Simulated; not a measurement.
# Zn4P2F10, r2SCAN: a self-consistent calculation at fixed positions

Program: an electronic-structure code (development build), plane waves with its own PAW datasets. The cell is a known structure type with other elements put in, at an estimated volume. It was generated, and needn't be a real material.

## Input

Lengths are in Å, energies in eV and positions fractional. Keys for the starting density, mixing and convergence are left out.

```yaml
crystal:
  lattice:
    - [0.0, 5.85951, 0.0]
    - [5.85951, 0.0, 0.0]
    - [2.929755, 2.929755, -6.83841]
  atoms:
    - { symbol: Zn, position: [0.5, 0.5, 0.0] }
    - { symbol: Zn, position: [0.5, 0.0, 0.5] }
    - { symbol: Zn, position: [0.0, 0.5, 0.0] }
    - { symbol: Zn, position: [0.5, 0.5, 0.5] }
    - { symbol: P, position: [0.875, 0.125, 0.75] }
    - { symbol: P, position: [0.125, 0.875, 0.25] }
    - { symbol: F, position: [0.2947, 0.808, 0.384] }
    - { symbol: F, position: [0.808, 0.8213, 0.884] }
    - { symbol: F, position: [0.8213, 0.808, 0.384] }
    - { symbol: F, position: [0.808, 0.2947, 0.884] }
    - { symbol: F, position: [0.7053, 0.192, 0.616] }
    - { symbol: F, position: [0.192, 0.7053, 0.116] }
    - { symbol: F, position: [0.1787, 0.192, 0.616] }
    - { symbol: F, position: [0.192, 0.1787, 0.116] }
    - { symbol: F, position: [0.625, 0.375, 0.25] }
    - { symbol: F, position: [0.375, 0.625, 0.75] }
kpoints:
  mp_grid: { grid: [4, 4, 3], shift: [0.5, 0.5, 0.0] }
magnetization:
  spin_polarized: false
scf:
  occupations: { method: fermi_dirac, width: 0.104 }
  lower_state_search: "off"
hamiltonian:
  pseudopotentials: { kind: paw }
  xc: r2scan
total_charge: 1
basis:
  ecutwfc: 500
```

## Result

- Free energy: -22914.3637 eV per cell, -1432.1477 eV per atom (its zero depends on the PAW datasets)
- Energy extrapolated to zero smearing: -22914.3100 eV per cell
- Valence electrons: 127
- k-points at the start of the run: 16
- Spin: not polarised

Electrons near each atom are the smooth valence density's integral over a sphere (radii in Å: Zn 1.40, P 1.39, F 0.96). The spheres may overlap, only waves up to 11 Å⁻¹ are summed, and the values aren't ionic charges.

| Atom | Electrons |
|---|---|
| Zn 1 | 10.89 |
| Zn 2 | 10.89 |
| Zn 3 | 10.89 |
| Zn 4 | 10.89 |
| P 5 | 7.54 |
| P 6 | 7.54 |
| F 7 | 6.80 |
| F 8 | 6.80 |
| F 9 | 6.80 |
| F 10 | 6.80 |
| F 11 | 6.80 |
| F 12 | 6.80 |
| F 13 | 6.80 |
| F 14 | 6.80 |
| F 15 | 6.67 |
| F 16 | 6.67 |

Long-wave Fourier components of the smooth valence density, as its integral over the cell times exp(-iG·r), in electrons:

| h k l | d, Å | Re | Im |
|---|---|---|---|
| 0 1 0 | 5.386 | -14.3 | 0.00 |
| 1 0 0 | 5.386 | -14.3 | 0.00 |
| 0 1 1 | 5.386 | -14.3 | 0.00 |
| 1 0 1 | 5.386 | 14.3 | 0.00 |
| 0 1 2 | 3.598 | -32.7 | 0.00 |
| 0 1 -1 | 3.598 | -32.7 | 0.00 |
| 1 0 2 | 3.598 | -32.7 | 0.00 |
| 1 0 -1 | 3.598 | 32.7 | 0.00 |
| 1 1 0 | 3.544 | 18.5 | 0.00 |
| 1 1 2 | 3.544 | -18.5 | 0.00 |
| 1 -1 1 | 3.544 | -18.5 | 0.00 |
| 1 -1 -1 | 3.544 | 18.5 | 0.00 |
| 0 0 2 | 3.419 | 25.4 | 0.00 |
| 0 2 1 | 2.930 | 14.1 | 0.00 |

This state isn't known to be the ground state.
